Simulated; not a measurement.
# Mn2Ti2O6, PBE: a self-consistent calculation at fixed positions

Program: an electronic-structure code (development build), plane waves with its own PAW datasets. The cell is strained, with displaced atoms. It was generated, and needn't be a real material.

## Input

Lengths are in Å, energies in eV and positions fractional. Keys for the starting density, mixing and convergence are left out.

```yaml
crystal:
  lattice:
    - [2.586934, 4.375626, -0.060134]
    - [-2.531416, 4.343573, -0.063764]
    - [-0.015143, -2.972671, 4.77639]
  atoms:
    - { symbol: Mn, position: [0.349459, 0.373147, 0.081645] }
    - { symbol: Mn, position: [0.654239, 0.628762, 0.923105] }
    - { symbol: Ti, position: [0.152249, 0.141729, 0.428337] }
    - { symbol: Ti, position: [0.875526, 0.845786, 0.576759] }
    - { symbol: O, position: [0.568698, 0.936018, 0.726788] }
    - { symbol: O, position: [0.237963, 0.54354, 0.732294] }
    - { symbol: O, position: [0.952819, 0.199221, 0.715797] }
    - { symbol: O, position: [0.430756, 0.045013, 0.24969] }
    - { symbol: O, position: [0.787374, 0.416628, 0.261856] }
    - { symbol: O, position: [0.054366, 0.792035, 0.265743] }
kpoints:
  mp_grid: { grid: [4, 4, 4], shift: [0.0, 0.5, 0.5] }
magnetization:
  spin_polarized: false
scf:
  occupations: { method: fermi_dirac }
  lower_state_search: "off"
hamiltonian:
  pseudopotentials: { kind: paw }
  xc: pbe
basis:
  ecutwfc: 420
```

## Result

- Free energy: -16205.8759 eV per cell, -1620.5876 eV per atom (its zero depends on the PAW datasets)
- Energy extrapolated to zero smearing: -16205.6521 eV per cell
- Valence electrons: 90
- k-points at the start of the run: 32
- Spin: not polarised

Electrons near each atom are the smooth valence density's integral over a sphere (radii in Å: Mn 1.40, Ti 1.40, O 0.95). The spheres may overlap, only waves up to 11 Å⁻¹ are summed, and the values aren't ionic charges.

| Atom | Electrons |
|---|---|
| Mn 1 | 14.45 |
| Mn 2 | 14.41 |
| Ti 3 | 12.49 |
| Ti 4 | 12.24 |
| O 5 | 5.70 |
| O 6 | 5.75 |
| O 7 | 5.78 |
| O 8 | 5.70 |
| O 9 | 5.74 |
| O 10 | 5.77 |

Long-wave Fourier components of the smooth valence density, as its integral over the cell times exp(-iG·r), in electrons:

| h k l | d, Å | Re | Im |
|---|---|---|---|
| 0 0 1 | 4.734 | 1.91 | -0.25 |
| 1 0 0 | 4.221 | -0.50 | -1.20 |
| 1 1 -1 | 4.200 | -1.83 | 0.44 |
| 0 1 0 | 4.175 | -2.93 | -0.02 |
| 1 0 -1 | 3.785 | -10.0 | 0.78 |
| 0 1 -1 | 3.760 | -11.6 | 0.55 |
| 1 1 0 | 3.668 | -9.80 | -0.24 |
| 1 1 -2 | 2.791 | -28.6 | -0.51 |
| 1 0 1 | 2.755 | -28.6 | 0.86 |
| 0 1 1 | 2.739 | -29.0 | -0.04 |
| 1 -1 0 | 2.559 | 20.9 | -0.47 |
| 2 1 -1 | 2.541 | 19.4 | -1.21 |
| 1 2 -1 | 2.513 | 18.3 | -0.89 |
| 1 0 -2 | 2.406 | 2.93 | 0.41 |

This state isn't known to be the ground state.
